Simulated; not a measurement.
# K2La2Fe2O8, r2SCAN: a self-consistent calculation at fixed positions

Program: an electronic-structure code (development build), plane waves with its own PAW datasets. The cell is a known structure type with other elements put in, at an estimated volume. It was generated, and needn't be a real material.

## Input

Lengths are in Å, energies in eV and positions fractional. Keys for the starting density, mixing and convergence are left out.

```yaml
crystal:
  lattice:
    - [3.84808744, 0.0, 0.0]
    - [0.0, 3.84808744, 0.0]
    - [0.0, 0.0, 13.49242292]
  atoms:
    - { symbol: K, position: [0.25, 0.25, 0.595] }
    - { symbol: K, position: [0.75, 0.75, 0.405] }
    - { symbol: La, position: [0.25, 0.25, 0.89446] }
    - { symbol: La, position: [0.75, 0.75, 0.10554] }
    - { symbol: Fe, position: [0.75, 0.75, 0.74203] }
    - { symbol: Fe, position: [0.25, 0.25, 0.25797] }
    - { symbol: O, position: [0.75, 0.25, 0.7723] }
    - { symbol: O, position: [0.25, 0.75, 0.7723] }
    - { symbol: O, position: [0.25, 0.75, 0.2277] }
    - { symbol: O, position: [0.75, 0.25, 0.2277] }
    - { symbol: O, position: [0.25, 0.25, 0.3897] }
    - { symbol: O, position: [0.75, 0.75, 0.6103] }
    - { symbol: O, position: [0.25, 0.25, 0.0681] }
    - { symbol: O, position: [0.75, 0.75, 0.9319] }
kpoints:
  mp_grid: { grid: [5, 5, 2], shift: [0.0, 0.0, 0.5] }
magnetization:
  spin_polarized: false
scf:
  occupations: { method: fermi_dirac }
  lower_state_search: "off"
hamiltonian:
  pseudopotentials: { kind: paw }
  xc: r2scan
basis:
  ecutwfc: 500
```

## Result

- Free energy: -29144.0516 eV per cell, -2081.7180 eV per atom (its zero depends on the PAW datasets)
- Energy extrapolated to zero smearing: -29143.8106 eV per cell
- Valence electrons: 120
- k-points at the start of the run: 6
- Spin: not polarised

Electrons near each atom are the smooth valence density's integral over a sphere (radii in Å: K 1.40, La 1.40, Fe 1.40, O 0.95). The spheres may overlap, only waves up to 11 Å⁻¹ are summed, and the values aren't ionic charges.

| Atom | Electrons |
|---|---|
| K 1 | 7.87 |
| K 2 | 7.87 |
| La 3 | 8.17 |
| La 4 | 8.17 |
| Fe 5 | 16.43 |
| Fe 6 | 16.43 |
| O 7 | 5.68 |
| O 8 | 5.68 |
| O 9 | 5.68 |
| O 10 | 5.68 |
| O 11 | 5.60 |
| O 12 | 5.60 |
| O 13 | 5.63 |
| O 14 | 5.63 |

Long-wave Fourier components of the smooth valence density, as its integral over the cell times exp(-iG·r), in electrons:

| h k l | d, Å | Re | Im |
|---|---|---|---|
| 0 0 1 | 13.492 | 5.41 | 0.00 |
| 0 0 2 | 6.746 | -31.7 | 0.00 |
| 0 0 3 | 4.497 | 1.18 | 0.00 |
| 0 1 1 | 3.700 | -22.0 | 0.00 |
| 0 1 -1 | 3.700 | 22.0 | 0.00 |
| 1 0 1 | 3.700 | -22.0 | 0.00 |
| 1 0 -1 | 3.700 | 22.0 | 0.00 |
| 0 0 4 | 3.373 | 12.6 | 0.00 |
| 0 1 2 | 3.342 | 3.47 | 0.00 |
| 0 1 -2 | 3.342 | -3.47 | 0.00 |
| 1 0 2 | 3.342 | 3.47 | 0.00 |
| 1 0 -2 | 3.342 | -3.47 | 0.00 |
| 0 1 3 | 2.924 | 22.2 | 0.00 |
| 0 1 -3 | 2.924 | -22.2 | 0.00 |

This state isn't known to be the ground state.
